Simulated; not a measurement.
# Li4O8W2, r2SCAN: a self-consistent calculation at fixed positions

Program: an electronic-structure code (development build), plane waves with its own PAW datasets. The cell is disordered. It was generated, and needn't be a real material.

## Input

Lengths are in Å, energies in eV and positions fractional. Keys for the starting density, mixing and convergence are left out.

```yaml
crystal:
  lattice:
    - [5.7063, 0.148115, -0.415644]
    - [-0.202404, 5.244087, -0.685666]
    - [-0.749244, -0.509031, 5.370402]
  atoms:
    - { symbol: Li, position: [0.882294, 0.561393, 0.90171] }
    - { symbol: Li, position: [0.372212, 0.814211, 0.368178] }
    - { symbol: Li, position: [0.530575, 0.856259, 0.843427] }
    - { symbol: Li, position: [0.026436, 0.832193, 0.601734] }
    - { symbol: O, position: [0.069304, 0.234901, 0.772571] }
    - { symbol: O, position: [0.627667, 0.531993, 0.39488] }
    - { symbol: O, position: [0.539686, 0.597037, 0.087981] }
    - { symbol: O, position: [0.092353, 0.520837, 0.281809] }
    - { symbol: W, position: [0.393115, 0.333765, 0.608359] }
    - { symbol: W, position: [0.021284, 0.069413, 0.125228] }
    - { symbol: O, position: [0.913292, 0.430721, 0.472217] }
    - { symbol: O, position: [0.695259, 0.026054, 0.5939] }
    - { symbol: O, position: [0.730681, 0.364403, 0.139759] }
    - { symbol: O, position: [0.389277, 0.307603, 0.073576] }
kpoints:
  mp_grid: { grid: [3, 4, 4], shift: [0.5, 0.5, 0.0] }
magnetization:
  spin_polarized: false
scf:
  occupations: { method: gaussian, width: 0.1285 }
  lower_state_search: "off"
hamiltonian:
  pseudopotentials: { kind: paw }
  xc: r2scan
basis:
  ecutwfc: 500
```

## Result

- Free energy: -26133.2530 eV per cell, -1866.6609 eV per atom (its zero depends on the PAW datasets)
- Energy extrapolated to zero smearing: -26133.2205 eV per cell
- Valence electrons: 88
- k-points at the start of the run: 24
- Spin: not polarised

Electrons near each atom are the smooth valence density's integral over a sphere (radii in Å: Li 1.40, O 0.95, W 1.40). The spheres may overlap, only waves up to 11 Å⁻¹ are summed, and the values aren't ionic charges.

| Atom | Electrons |
|---|---|
| Li 1 | 2.99 |
| Li 2 | 3.22 |
| Li 3 | 2.85 |
| Li 4 | 2.97 |
| O 5 | 5.49 |
| O 6 | 5.51 |
| O 7 | 5.52 |
| O 8 | 5.49 |
| W 9 | 11.79 |
| W 10 | 11.92 |
| O 11 | 5.44 |
| O 12 | 5.46 |
| O 13 | 5.54 |
| O 14 | 5.41 |

Long-wave Fourier components of the smooth valence density, as its integral over the cell times exp(-iG·r), in electrons:

| h k l | d, Å | Re | Im |
|---|---|---|---|
| 1 0 0 | 5.587 | 0.90 | 1.32 |
| 0 0 1 | 5.192 | -2.58 | -8.29 |
| 0 1 0 | 5.162 | -13.5 | -19.7 |
| 1 0 -1 | 4.296 | 1.01 | 2.92 |
| 0 1 -1 | 4.147 | 1.66 | -9.07 |
| 1 -1 0 | 3.891 | 14.5 | 1.52 |
| 1 1 0 | 3.699 | 3.80 | -4.93 |
| 1 1 -1 | 3.563 | 17.2 | 1.52 |
| 1 0 1 | 3.449 | 5.31 | -4.69 |
| 0 1 1 | 3.313 | 7.34 | 7.37 |
| 1 -1 1 | 3.137 | 4.48 | 2.59 |
| 1 -1 -1 | 3.091 | 12.6 | -1.03 |
| 2 0 0 | 2.793 | 14.4 | -2.14 |
| 2 0 -1 | 2.718 | 10.1 | -1.34 |

This state isn't known to be the ground state.
